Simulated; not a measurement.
# ZrPd2, a composed functional: a self-consistent calculation at fixed positions

Program: an electronic-structure code (development build), plane waves with its own PAW datasets. The cell is a known structure type with other elements put in, at an estimated volume. It was generated, and needn't be a real material.

## Input

Lengths are in Å, energies in eV and positions fractional. Keys for the starting density, mixing and convergence are left out.

```yaml
crystal:
  lattice:
    - [4.191552, 0.0, 0.0]
    - [-2.095776, 3.629994, 0.0]
    - [0.0, 0.0, 6.179235]
  atoms:
    - { symbol: Zr, position: [0.0, 0.0, 0.0] }
    - { symbol: Pd, position: [0.3333, 0.6667, 0.5] }
    - { symbol: Pd, position: [0.6666, 0.3333, 0.5] }
kpoints:
  mp_grid: { grid: [5, 5, 3], shift: [0.0, 0.0, 0.0] }
magnetization:
  spin_polarized: false
scf:
  occupations: { method: tetrahedron }
  lower_state_search: "off"
hamiltonian:
  pseudopotentials: { kind: paw }
  xc: { exchange: r2scan, correlation: pbesol }
basis:
  ecutwfc: 500
```

## Result

- Free energy: -18184.9762 eV per cell, -6061.6587 eV per atom (its zero depends on the PAW datasets)
- Valence electrons: 48
- k-points at the start of the run: 18
- Spin: not polarised

Electrons near each atom are the smooth valence density's integral over a sphere (radii in Å: Zr 1.40, Pd 1.40). The spheres may overlap, only waves up to 11 Å⁻¹ are summed, and the values aren't ionic charges.

| Atom | Electrons |
|---|---|
| Zr 1 | 9.45 |
| Pd 2 | 17.31 |
| Pd 3 | 17.31 |

Long-wave Fourier components of the smooth valence density, as the integral over the cell of the density times exp(-iG·r), in electrons:

| h k l | d, Å | Re | Im |
|---|---|---|---|
| 0 0 1 | 6.179 | -22.7 | 0.00 |
| 0 1 0 | 3.630 | -6.37 | 0.00 |
| 1 0 0 | 3.630 | -6.38 | 0.00 |
| 1 -1 0 | 3.630 | -6.38 | 0.00 |
| 0 1 1 | 3.130 | 18.0 | 0.00 |
| 0 1 -1 | 3.130 | 18.0 | 0.00 |
| 1 0 1 | 3.130 | 18.0 | 0.00 |
| 1 0 -1 | 3.130 | 18.0 | 0.00 |
| 1 -1 1 | 3.130 | 18.0 | 0.00 |
| 1 -1 -1 | 3.130 | 18.0 | 0.00 |
| 0 0 2 | 3.090 | 29.8 | 0.00 |
| 0 1 2 | 2.353 | -4.92 | 0.00 |
| 0 1 -2 | 2.353 | -4.92 | 0.00 |
| 1 0 2 | 2.353 | -4.92 | 0.00 |

This state isn't known to be the ground state.
